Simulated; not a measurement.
# Lu2Si2O7, a composed functional: a self-consistent calculation at fixed positions

Program: an electronic-structure code (development build), plane waves with its own PAW datasets. The cell is a slab in vacuum. It was generated, and needn't be a real material.

## Input

Lengths are in Å, energies in eV and positions fractional. Keys for the starting density, mixing and convergence are left out.

```yaml
crystal:
  lattice:
    - [4.76106, 0.0, 0.0]
    - [-0.089485, -8.907984, 0.0]
    - [0.0, 0.0, 19.70219187]
  atoms:
    - { symbol: Lu, position: [0.02298, 0.623604, 0.43142408] }
    - { symbol: Lu, position: [0.015954, 0.25413, 0.43255437] }
    - { symbol: Si, position: [0.684505, 0.945433, 0.51099296] }
    - { symbol: Si, position: [0.510203, 0.440157, 0.53078942] }
    - { symbol: O, position: [0.538735, 0.94722, 0.4345398] }
    - { symbol: O, position: [0.406735, 0.93517, 0.56857592] }
    - { symbol: O, position: [0.775006, 0.437798, 0.47405456] }
    - { symbol: O, position: [0.845244, 0.78041, 0.50653199] }
    - { symbol: O, position: [0.330137, 0.291483, 0.52793947] }
    - { symbol: O, position: [0.305126, 0.595576, 0.52953797] }
    - { symbol: O, position: [0.864612, 0.097822, 0.51408679] }
kpoints:
  mp_grid: { grid: [4, 2, 1], shift: [0.0, 0.0, 0.0] }
magnetization:
  spin_polarized: false
scf:
  occupations: { method: fermi_dirac, width: 0.0173 }
  lower_state_search: "off"
hamiltonian:
  pseudopotentials: { kind: paw }
  xc: { exchange: { slater: 0.35, b88: 0.65 }, correlation: pbesol }
efield:
  axis: 3
  dipole_correction: true
basis:
  ecutwfc: 420
```

## Result

- Free energy: -34498.8623 eV per cell, -3136.2602 eV per atom (its zero depends on the PAW datasets)
- Energy extrapolated to zero smearing: -34498.8475 eV per cell
- Valence electrons: 100
- k-points at the start of the run: 6
- Spin: not polarised

Electrons near each atom are the smooth valence density's integral over a sphere (radii in Å: Lu 1.40, Si 1.40, O 0.95). The spheres may overlap, only waves up to 11 Å⁻¹ are summed, and the values aren't ionic charges.

| Atom | Electrons |
|---|---|
| Lu 1 | 22.78 |
| Lu 2 | 22.74 |
| Si 3 | 6.61 |
| Si 4 | 5.68 |
| O 5 | 5.60 |
| O 6 | 5.43 |
| O 7 | 5.79 |
| O 8 | 5.68 |
| O 9 | 5.72 |
| O 10 | 5.60 |
| O 11 | 5.73 |

Long-wave Fourier components of the smooth valence density, as its integral over the cell times exp(-iG·r), in electrons:

| h k l | d, Å | Re | Im |
|---|---|---|---|
| 0 0 1 | 19.702 | -93.0 | -17.2 |
| 0 0 2 | 9.851 | 74.0 | 29.9 |
| 0 1 0 | 8.908 | -11.9 | -4.97 |
| 0 1 1 | 8.117 | 8.21 | 11.7 |
| 0 1 -1 | 8.117 | 13.7 | -2.49 |
| 0 1 2 | 6.607 | -3.61 | -16.2 |
| 0 1 -2 | 6.607 | -13.3 | 8.76 |
| 0 0 3 | 6.567 | -47.8 | -35.3 |
| 0 1 3 | 5.286 | -0.75 | 17.4 |
| 0 1 -3 | 5.286 | 11.0 | -12.5 |
| 0 0 4 | 4.926 | 20.2 | 32.9 |
| 1 0 0 | 4.761 | 31.4 | -0.80 |
| 1 0 1 | 4.628 | -26.7 | -17.3 |
| 1 0 -1 | 4.628 | -30.2 | 17.5 |

This state isn't known to be the ground state.
